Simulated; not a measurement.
# IrNb, PBE: a self-consistent calculation at fixed positions

Program: an electronic-structure code (development build), plane waves with its own PAW datasets. The cell is strained, with displaced atoms. It was generated, and needn't be a real material.

## Input

Lengths are in Å, energies in eV and positions fractional. Keys for the starting density, mixing and convergence are left out.

```yaml
crystal:
  lattice:
    - [2.915774, 0.013794, -0.007167]
    - [0.013794, 2.943064, -0.002982]
    - [-0.009722, -0.004045, 3.957085]
  atoms:
    - { symbol: Ir, position: [0.017168, 0.010662, 0.007984] }
    - { symbol: Nb, position: [0.508349, 0.485268, 0.48383] }
kpoints:
  mp_grid: { grid: [6, 6, 5], shift: [0.0, 0.5, 0.0] }
magnetization:
  spin_polarized: false
scf:
  occupations: { method: fermi_dirac }
  lower_state_search: "off"
hamiltonian:
  pseudopotentials: { kind: paw }
  xc: pbe
basis:
  ecutwfc: 420
```

## Result

- Free energy: -16488.5692 eV per cell, -8244.2846 eV per atom (its zero depends on the PAW datasets)
- Energy extrapolated to zero smearing: -16488.5368 eV per cell
- Valence electrons: 30
- k-points at the start of the run: 90
- Spin: not polarised

Electrons near each atom are the smooth valence density's integral over a sphere (radii in Å: Ir 1.40, Nb 1.40). The spheres may overlap, only waves up to 11 Å⁻¹ are summed, and the values aren't ionic charges.

| Atom | Electrons |
|---|---|
| Ir 1 | 16.00 |
| Nb 2 | 11.38 |

Long-wave Fourier components of the smooth valence density, as its integral over the cell times exp(-iG·r), in electrons:

| h k l | d, Å | Re | Im |
|---|---|---|---|
| 0 0 1 | 3.957 | 3.67 | -1.52 |
| 0 1 0 | 2.943 | 3.16 | -1.28 |
| 1 0 0 | 2.916 | 3.09 | -0.70 |
| 0 1 -1 | 2.364 | 12.3 | -0.17 |
| 0 1 1 | 2.359 | 12.1 | 0.08 |
| 1 0 -1 | 2.353 | 12.2 | -1.17 |
| 1 0 1 | 2.342 | 12.0 | -0.91 |
| 1 1 0 | 2.081 | 9.91 | -0.91 |
| 1 -1 0 | 2.062 | 9.79 | -0.80 |
| 0 0 2 | 1.978 | 9.02 | 0.18 |
| 1 1 -1 | 1.846 | 1.67 | -0.41 |
| 1 1 1 | 1.838 | 1.59 | -1.50 |
| 1 -1 -1 | 1.830 | 1.76 | 0.79 |
| 1 -1 1 | 1.827 | 1.65 | -0.29 |

This state isn't known to be the ground state.
